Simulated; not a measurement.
# O4Cs2Nd2, PBE: a self-consistent calculation at fixed positions

Program: an electronic-structure code (development build), plane waves with its own PAW datasets. The cell matches entry 1534333 of the Crystallography Open Database, at 0.990 times its volume per atom.

## Input

Lengths are in Å, energies in eV and positions fractional. Keys for the starting density, mixing and convergence are left out.

```yaml
crystal:
  lattice:
    - [3.65949451, 0.0, 0.0]
    - [-1.82974726, 3.16921992, 0.0]
    - [0.0, 0.0, 13.67327471]
  atoms:
    - { symbol: O, position: [0.3333, 0.6667, 0.43] }
    - { symbol: O, position: [0.6666, 0.3333, 0.93] }
    - { symbol: O, position: [0.3333, 0.6667, 0.07] }
    - { symbol: O, position: [0.6667, 0.3334, 0.57] }
    - { symbol: Cs, position: [0.6667, 0.3333, 0.25] }
    - { symbol: Cs, position: [0.3334, 0.6667, 0.75] }
    - { symbol: Nd, position: [0.0, 0.0, 0.5] }
    - { symbol: Nd, position: [0.0, 0.0, 0.0] }
kpoints:
  mp_grid: { grid: [6, 6, 2], shift: [0.0, 0.0, 0.0] }
magnetization:
  spin_polarized: true
scf:
  occupations: { method: methfessel_paxton, width: 0.0503 }
hamiltonian:
  pseudopotentials: { kind: paw }
  xc: pbe
basis:
  ecutwfc: 420
```

## Result

- Free energy: -28282.5358 eV per cell, -3535.3170 eV per atom (its zero depends on the PAW datasets)
- Energy extrapolated to zero smearing: -28282.5362 eV per cell
- Valence electrons: 70
- k-points at the start of the run: 40
- Spin: collinear
- Total spin moment of the cell: about 6.0 μB

Electrons near each atom are the smooth valence density's integral over a sphere (radii in Å: O 0.95, Cs 1.40, Nd 1.40). The spheres may overlap, only waves up to 11 Å⁻¹ are summed, and the values aren't ionic charges. The spin moments are the program's own, from other spheres that don't overlap.

| Atom | Electrons | Spin moment, μB |
|---|---|---|
| O 1 | 5.66 | -0.05 |
| O 2 | 5.66 | -0.05 |
| O 3 | 5.66 | -0.05 |
| O 4 | 5.66 | -0.05 |
| Cs 5 | 6.73 | 0.02 |
| Cs 6 | 6.73 | 0.02 |
| Nd 7 | 11.75 | 2.83 |
| Nd 8 | 11.75 | 2.83 |

Long-wave Fourier components of the smooth valence density, as its integral over the cell times exp(-iG·r), in electrons:

| h k l | d, Å | Re | Im |
|---|---|---|---|
| 0 0 2 | 6.837 | 24.5 | 0.00 |
| 0 0 4 | 3.418 | 19.0 | 0.00 |
| 0 1 0 | 3.169 | 1.19 | 0.00 |
| 1 -1 0 | 3.169 | 1.18 | 0.00 |
| 1 0 0 | 3.169 | 1.18 | 0.00 |
| 0 1 1 | 3.087 | 1.48 | 0.00 |
| 0 1 -1 | 3.087 | -1.48 | 0.00 |
| 1 -1 1 | 3.087 | 1.48 | 0.00 |
| 1 -1 -1 | 3.087 | -1.48 | 0.00 |
| 1 0 1 | 3.087 | -1.48 | 0.00 |
| 1 0 -1 | 3.087 | 1.48 | 0.00 |
| 0 1 2 | 2.875 | 9.66 | 0.00 |
| 0 1 -2 | 2.875 | 9.66 | 0.00 |
| 1 -1 2 | 2.875 | 9.66 | 0.00 |

This state isn't known to be the ground state. An open f shell has many self-consistent states, and a run often ends in a higher one.
